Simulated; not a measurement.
# Ge2O8Ni2Li4, a composed functional: a self-consistent calculation at fixed positions

Program: an electronic-structure code (development build), plane waves with its own PAW datasets. The cell is a known structure type with other elements put in, at an estimated volume. It was generated, and needn't be a real material.

## Input

Lengths are in Å, energies in eV and positions fractional. Keys for the starting density, mixing and convergence are left out.

```yaml
crystal:
  lattice:
    - [6.40107091, 0.0, 0.0]
    - [0.0, 5.27317179, 0.0]
    - [0.0, 0.0, 4.94540616]
  atoms:
    - { symbol: Ge, position: [0.5, 0.187, 0.001] }
    - { symbol: Ge, position: [0.0, 0.813, 0.501] }
    - { symbol: O, position: [0.5, 0.194, 0.38] }
    - { symbol: O, position: [0.0, 0.806, 0.88] }
    - { symbol: O, position: [0.286, 0.34, 0.893] }
    - { symbol: O, position: [0.214, 0.66, 0.393] }
    - { symbol: O, position: [0.714, 0.34, 0.893] }
    - { symbol: O, position: [0.786, 0.66, 0.393] }
    - { symbol: Ni, position: [0.0, 0.179, 0.0] }
    - { symbol: Ni, position: [0.5, 0.821, 0.5] }
    - { symbol: Li, position: [0.259, 0.333, 0.51] }
    - { symbol: Li, position: [0.241, 0.667, 0.01] }
    - { symbol: Li, position: [0.741, 0.333, 0.51] }
    - { symbol: Li, position: [0.759, 0.667, 0.01] }
    - { symbol: O, position: [0.0, 0.16, 0.441] }
    - { symbol: O, position: [0.5, 0.84, 0.941] }
kpoints:
  mp_grid: { grid: [3, 4, 4], shift: [0.0, 0.5, 0.5] }
magnetization:
  spin_polarized: false
scf:
  occupations: { method: fermi_dirac, width: 0.0774 }
  lower_state_search: "off"
hamiltonian:
  pseudopotentials: { kind: paw }
  xc:
    exchange: { pbe: { weight: 1.0, kappa: 0.847, mu: 0.2506 } }
    correlation: { pbe: { weight: 1.0, beta: 0.0881 } }
basis:
  ecutwfc: 420
```

## Result

- Free energy: -25682.8014 eV per cell, -1605.1751 eV per atom (its zero depends on the PAW datasets)
- Energy extrapolated to zero smearing: -25682.6480 eV per cell
- Valence electrons: 124
- k-points at the start of the run: 8
- Spin: not polarised

Electrons near each atom are the smooth valence density's integral over a sphere (radii in Å: Ge 1.40, O 0.95, Ni 1.38, Li 1.40). The spheres may overlap, only waves up to 11 Å⁻¹ are summed, and the values aren't ionic charges.

| Atom | Electrons |
|---|---|
| Ge 1 | 15.09 |
| Ge 2 | 15.09 |
| O 3 | 5.71 |
| O 4 | 5.71 |
| O 5 | 5.83 |
| O 6 | 5.83 |
| O 7 | 5.83 |
| O 8 | 5.83 |
| Ni 9 | 17.34 |
| Ni 10 | 17.34 |
| Li 11 | 4.38 |
| Li 12 | 4.38 |
| Li 13 | 4.38 |
| Li 14 | 4.38 |
| O 15 | 5.66 |
| O 16 | 5.66 |

Long-wave Fourier components of the smooth valence density, as its integral over the cell times exp(-iG·r), in electrons:

| h k l | d, Å | Re | Im |
|---|---|---|---|
| 0 1 0 | 5.273 | 16.1 | 0.00 |
| 1 1 0 | 4.070 | 0.00 | -1.72 |
| 1 -1 0 | 4.070 | 0.00 | 1.72 |
| 1 0 1 | 3.913 | 3.17 | 0.56 |
| 1 0 -1 | 3.913 | 3.17 | -0.56 |
| 0 1 1 | 3.607 | 1.35 | -36.6 |
| 0 1 -1 | 3.607 | -1.35 | -36.6 |
| 2 0 0 | 3.200 | 41.2 | 0.00 |
| 1 1 1 | 3.143 | 3.65 | 1.88 |
| 1 1 -1 | 3.143 | 3.65 | -1.88 |
| 1 -1 1 | 3.143 | 3.65 | 1.88 |
| 1 -1 -1 | 3.143 | 3.65 | -1.88 |
| 2 1 0 | 2.736 | 37.4 | 0.00 |
| 2 -1 0 | 2.736 | 37.4 | 0.00 |

This state isn't known to be the ground state.
